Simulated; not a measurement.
# DyGe6Mn6, PBE: a self-consistent calculation at fixed positions

Program: an electronic-structure code (development build), plane waves with its own PAW datasets. The cell is strained, with displaced atoms. It was generated, and needn't be a real material.

## Input

Lengths are in Å, energies in eV and positions fractional. Keys for the starting density, mixing and convergence are left out.

```yaml
crystal:
  lattice:
    - [2.611586, 4.561547, 0.02905]
    - [-2.681494, 4.601908, 0.041391]
    - [-0.019281, 0.063542, 8.215369]
  atoms:
    - { symbol: Dy, position: [0.985425, 0.039579, 0.998045] }
    - { symbol: Ge, position: [0.31908, 0.365145, 0.532155] }
    - { symbol: Ge, position: [0.673244, 0.678262, 0.510091] }
    - { symbol: Ge, position: [0.294117, 0.347599, 0.000895] }
    - { symbol: Ge, position: [0.700665, 0.635839, 0.963964] }
    - { symbol: Ge, position: [0.048611, 0.95709, 0.326739] }
    - { symbol: Ge, position: [0.932588, 0.030398, 0.638006] }
    - { symbol: Mn, position: [0.455667, 0.470266, 0.241655] }
    - { symbol: Mn, position: [0.540552, 0.923387, 0.244957] }
    - { symbol: Mn, position: [0.972998, 0.526166, 0.298052] }
    - { symbol: Mn, position: [0.010986, 0.486292, 0.699546] }
    - { symbol: Mn, position: [0.487033, 0.031916, 0.760292] }
    - { symbol: Mn, position: [0.581681, 0.455933, 0.741258] }
kpoints:
  mp_grid: { grid: [4, 4, 3], shift: [0.5, 0.0, 0.0] }
magnetization:
  spin_polarized: false
scf:
  occupations: { method: fermi_dirac }
  lower_state_search: "off"
hamiltonian:
  pseudopotentials: { kind: paw }
  xc: pbe
basis:
  ecutwfc: 420
```

## Result

- Free energy: -59761.8694 eV per cell, -4597.0669 eV per atom (its zero depends on the PAW datasets)
- Energy extrapolated to zero smearing: -59761.2199 eV per cell
- Valence electrons: 194
- k-points at the start of the run: 24
- Spin: not polarised

Electrons near each atom are the smooth valence density's integral over a sphere (radii in Å: Dy 1.40, Ge 1.40, Mn 1.40). The spheres may overlap, only waves up to 11 Å⁻¹ are summed, and the values aren't ionic charges.

| Atom | Electrons |
|---|---|
| Dy 1 | 18.03 |
| Ge 2 | 13.72 |
| Ge 3 | 13.50 |
| Ge 4 | 13.13 |
| Ge 5 | 13.21 |
| Ge 6 | 13.08 |
| Ge 7 | 13.10 |
| Mn 8 | 14.62 |
| Mn 9 | 14.65 |
| Mn 10 | 14.91 |
| Mn 11 | 15.42 |
| Mn 12 | 14.80 |
| Mn 13 | 15.07 |

Long-wave Fourier components of the smooth valence density, as its integral over the cell times exp(-iG·r), in electrons:

| h k l | d, Å | Re | Im |
|---|---|---|---|
| 0 0 1 | 8.215 | -3.46 | 4.90 |
| 0 1 0 | 4.613 | -15.2 | -3.58 |
| 1 1 0 | 4.581 | -12.8 | 1.23 |
| 1 0 0 | 4.553 | -2.33 | 8.57 |
| 0 0 2 | 4.107 | -18.6 | -4.67 |
| 0 1 1 | 4.043 | 25.0 | -9.85 |
| 1 1 1 | 4.027 | 9.98 | -8.25 |
| 0 1 -1 | 4.003 | -5.85 | -3.57 |
| 1 0 1 | 3.989 | -11.6 | -3.83 |
| 1 0 -1 | 3.976 | 8.31 | 1.53 |
| 1 1 -1 | 3.975 | 4.54 | -1.77 |
| 0 1 2 | 3.086 | -8.65 | -0.13 |
| 1 1 2 | 3.082 | 12.5 | -6.17 |
| 1 0 2 | 3.055 | 14.0 | -2.29 |

This state isn't known to be the ground state.
